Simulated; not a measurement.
# Te6Ta2Ge2, PBE: a self-consistent calculation at fixed positions

Program: an electronic-structure code (development build), plane waves with its own PAW datasets. The cell is a known structure type with other elements put in, then strained and with its atoms displaced. It was generated, and needn't be a real material.

## Input

Lengths are in Å, energies in eV and positions fractional. Keys for the starting density, mixing and convergence are left out.

```yaml
crystal:
  lattice:
    - [6.541111, -0.080768, 0.176832]
    - [-3.340503, 5.772788, -0.033307]
    - [-3.116893, 2.014872, 6.744411]
  atoms:
    - { symbol: Te, position: [0.895579, 0.73418, 0.710035] }
    - { symbol: Te, position: [0.228378, 0.436577, 0.766279] }
    - { symbol: Te, position: [0.585131, 0.082159, 0.733422] }
    - { symbol: Te, position: [0.130198, 0.295054, 0.235616] }
    - { symbol: Te, position: [0.709518, 0.563738, 0.243856] }
    - { symbol: Te, position: [0.459012, 0.916688, 0.273669] }
    - { symbol: Ta, position: [0.366159, 0.714089, 0.994617] }
    - { symbol: Ta, position: [0.6859, 0.36186, 0.977672] }
    - { symbol: Ge, position: [0.10452, 0.976201, 0.153257] }
    - { symbol: Ge, position: [0.948386, 0.056343, 0.821236] }
kpoints:
  mp_grid: { grid: [4, 4, 3], shift: [0.5, 0.0, 0.5] }
magnetization:
  spin_polarized: false
scf:
  occupations: { method: fermi_dirac, width: 0.0394 }
  lower_state_search: "off"
hamiltonian:
  pseudopotentials: { kind: paw }
  xc: pbe
basis:
  ecutwfc: 420
```

## Result

- Free energy: -70329.9429 eV per cell, -7032.9943 eV per atom (its zero depends on the PAW datasets)
- Energy extrapolated to zero smearing: -70329.9243 eV per cell
- Valence electrons: 150
- k-points at the start of the run: 24
- Spin: not polarised

Electrons near each atom are the smooth valence density's integral over a sphere (radii in Å: Te 1.40, Ta 1.40, Ge 1.40). The spheres may overlap, only waves up to 11 Å⁻¹ are summed, and the values aren't ionic charges.

| Atom | Electrons |
|---|---|
| Te 1 | 14.29 |
| Te 2 | 14.47 |
| Te 3 | 14.45 |
| Te 4 | 14.34 |
| Te 5 | 14.25 |
| Te 6 | 14.32 |
| Ta 7 | 11.39 |
| Ta 8 | 11.11 |
| Ge 9 | 13.50 |
| Ge 10 | 13.85 |

Long-wave Fourier components of the smooth valence density, as its integral over the cell times exp(-iG·r), in electrons:

| h k l | d, Å | Re | Im |
|---|---|---|---|
| 0 0 1 | 6.806 | 31.3 | 2.60 |
| 1 0 0 | 5.492 | 4.12 | -0.28 |
| 0 1 0 | 5.489 | 8.05 | 0.36 |
| 1 -1 -1 | 5.472 | 12.2 | 6.14 |
| 1 -1 0 | 5.083 | 6.70 | 4.18 |
| 0 1 1 | 5.040 | 2.46 | -1.54 |
| 1 0 -1 | 4.808 | 13.1 | -13.5 |
| 1 0 1 | 3.886 | -9.12 | 3.82 |
| 0 1 -1 | 3.774 | -3.96 | -4.79 |
| 1 -1 -2 | 3.746 | 2.28 | -1.29 |
| 0 0 2 | 3.403 | -55.2 | -3.72 |
| 1 -1 1 | 3.387 | -7.28 | -1.83 |
| 0 1 2 | 3.357 | -3.52 | 1.36 |
| 1 -2 -1 | 3.335 | 4.98 | 0.75 |

This state isn't known to be the ground state.
